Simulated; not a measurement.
# In2Ge4Pr4, PBE +U: a self-consistent calculation at fixed positions

Program: an electronic-structure code (development build), plane waves with its own PAW datasets. The cell is strained, with displaced atoms. It was generated, and needn't be a real material.

## Input

Lengths are in Å, energies in eV and positions fractional. Keys for the starting density, mixing and convergence are left out.

```yaml
crystal:
  lattice:
    - [7.290478, 0.071581, 0.178753]
    - [0.071581, 7.548347, -0.03986]
    - [0.103162, -0.023004, 4.500463]
  atoms:
    - { symbol: In, position: [0.988297, 0.993634, 0.990535] }
    - { symbol: In, position: [0.543554, 0.513554, 0.002391] }
    - { symbol: Ge, position: [0.418557, 0.905057, 0.985452] }
    - { symbol: Ge, position: [0.13056, 0.382021, 0.054664] }
    - { symbol: Ge, position: [0.63402, 0.112408, 0.004355] }
    - { symbol: Ge, position: [0.920572, 0.612129, 0.952529] }
    - { symbol: Pr, position: [0.163629, 0.674204, 0.541325] }
    - { symbol: Pr, position: [0.305408, 0.16573, 0.543343] }
    - { symbol: Pr, position: [0.827872, 0.295632, 0.528668] }
    - { symbol: Pr, position: [0.701592, 0.812386, 0.498984] }
kpoints:
  mp_grid: { grid: [3, 3, 4], shift: [0.5, 0.0, 0.5] }
magnetization:
  spin_polarized: false
scf:
  occupations: { method: fermi_dirac }
hamiltonian:
  pseudopotentials: { kind: paw }
  xc: pbe
  hubbard:
    projectors: all-electron-ortho-atomic
    sites: [{ species: Pr, l: f, u_eff: 2.91 }]
basis:
  ecutwfc: 420
```

## Result

- Free energy: -56111.2163 eV per cell, -5611.1216 eV per atom (its zero depends on the PAW datasets)
- Energy extrapolated to zero smearing: -56111.1190 eV per cell
- Valence electrons: 134
- k-points at the start of the run: 18
- Spin: not polarised

Electrons near each atom are the smooth valence density's integral over a sphere (radii in Å: In 1.40, Ge 1.40, Pr 1.40). The spheres may overlap, only waves up to 11 Å⁻¹ are summed, and the values aren't ionic charges.

| Atom | Electrons |
|---|---|
| In 1 | 11.55 |
| In 2 | 11.44 |
| Ge 3 | 13.14 |
| Ge 4 | 13.08 |
| Ge 5 | 13.22 |
| Ge 6 | 13.28 |
| Pr 7 | 10.51 |
| Pr 8 | 10.41 |
| Pr 9 | 10.44 |
| Pr 10 | 10.45 |

Eigenvalues of the Hubbard occupation matrices (for one spin):

- Pr 7 4f: 0.01 0.01 0.01 0.02 0.02 0.03 0.97
- Pr 8 4f: 0.01 0.01 0.01 0.01 0.02 0.04 0.98
- Pr 9 4f: 0.01 0.01 0.01 0.01 0.01 0.03 0.98
- Pr 10 4f: 0.01 0.01 0.01 0.01 0.02 0.02 0.97

Long-wave Fourier components of the smooth valence density, as its integral over the cell times exp(-iG·r), in electrons:

| h k l | d, Å | Re | Im |
|---|---|---|---|
| 0 1 0 | 7.547 | 2.83 | -0.14 |
| 1 0 0 | 7.283 | 4.51 | 4.51 |
| 1 1 0 | 5.293 | -16.4 | 2.75 |
| 1 -1 0 | 5.190 | -13.1 | 1.94 |
| 0 0 1 | 4.496 | 31.6 | 6.75 |
| 1 0 1 | 3.910 | -3.97 | 4.04 |
| 0 1 -1 | 3.882 | 4.70 | -1.39 |
| 0 1 1 | 3.844 | -3.31 | 1.19 |
| 0 2 0 | 3.773 | 7.15 | -4.57 |
| 1 0 -1 | 3.747 | -1.59 | 1.40 |
| 2 0 0 | 3.642 | 7.27 | -6.42 |
| 1 1 1 | 3.473 | -2.86 | 2.10 |
| 1 -1 1 | 3.470 | 3.69 | -1.89 |
| 1 1 -1 | 3.382 | -3.74 | 1.15 |

This state isn't known to be the ground state.
